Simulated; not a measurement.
# Sb2Cd2Br2S4, r2SCAN: a self-consistent calculation at fixed positions

Program: an electronic-structure code (development build), plane waves with its own PAW datasets. The cell is strained, with displaced atoms. It was generated, and needn't be a real material.

## Input

Lengths are in Å, energies in eV and positions fractional. Keys for the starting density, mixing and convergence are left out.

```yaml
crystal:
  lattice:
    - [-0.024295, 3.899607, -0.021858]
    - [6.157031, -1.989784, 0.077106]
    - [0.078961, 0.052552, -9.576916]
  atoms:
    - { symbol: Sb, position: [0.354332, 0.608461, 0.314797] }
    - { symbol: Sb, position: [0.7454, 0.403516, 0.683575] }
    - { symbol: Cd, position: [0.00922, 0.981634, 0.035687] }
    - { symbol: Cd, position: [0.995245, 0.021659, 0.507056] }
    - { symbol: Br, position: [0.351703, 0.75156, 0.92175] }
    - { symbol: Br, position: [0.666695, 0.318938, 0.113807] }
    - { symbol: S, position: [0.377828, 0.695664, 0.537066] }
    - { symbol: S, position: [0.676881, 0.312551, 0.430913] }
    - { symbol: S, position: [0.949444, 0.852507, 0.24458] }
    - { symbol: S, position: [0.050975, 0.170024, 0.754576] }
kpoints:
  mp_grid: { grid: [5, 3, 2], shift: [0.5, 0.0, 0.0] }
magnetization:
  spin_polarized: false
scf:
  occupations: { method: methfessel_paxton, width: 0.013 }
  lower_state_search: "off"
hamiltonian:
  pseudopotentials: { kind: paw }
  xc: r2scan
basis:
  ecutwfc: 500
```

## Result

- Free energy: -38747.1194 eV per cell, -3874.7119 eV per atom (its zero depends on the PAW datasets)
- Energy extrapolated to zero smearing: -38747.1194 eV per cell
- Valence electrons: 108
- k-points at the start of the run: 16
- Spin: not polarised

Electrons near each atom are the smooth valence density's integral over a sphere (radii in Å: Sb 1.40, Cd 1.40, Br 1.40, S 1.32). The spheres may overlap, only waves up to 11 Å⁻¹ are summed, and the values aren't ionic charges.

| Atom | Electrons |
|---|---|
| Sb 1 | 13.22 |
| Sb 2 | 13.06 |
| Cd 3 | 18.89 |
| Cd 4 | 18.66 |
| Br 5 | 6.16 |
| Br 6 | 6.11 |
| S 7 | 5.56 |
| S 8 | 5.37 |
| S 9 | 5.65 |
| S 10 | 5.44 |

Long-wave Fourier components of the smooth valence density, as the integral over the cell of the density times exp(-iG·r), in electrons:

| h k l | d, Å | Re | Im |
|---|---|---|---|
| 0 0 1 | 9.577 | -11.1 | -5.72 |
| 0 1 0 | 6.145 | 14.4 | 0.64 |
| 0 1 -1 | 5.178 | -4.03 | 6.85 |
| 0 1 1 | 5.166 | 21.8 | 2.51 |
| 0 0 2 | 4.788 | 17.4 | -8.40 |
| 0 1 -2 | 3.781 | 44.9 | 8.13 |
| 0 1 2 | 3.773 | 22.7 | -4.40 |
| 1 -1 0 | 3.730 | 20.3 | 1.62 |
| 1 0 0 | 3.703 | 21.9 | 2.64 |
| 1 -1 1 | 3.489 | 8.15 | -13.4 |
| 1 0 1 | 3.465 | -6.56 | 0.01 |
| 1 -1 -1 | 3.463 | -6.03 | 0.44 |
| 1 0 -1 | 3.443 | 11.7 | -5.54 |
| 0 0 3 | 3.192 | 9.39 | -7.04 |

This state isn't known to be the ground state.
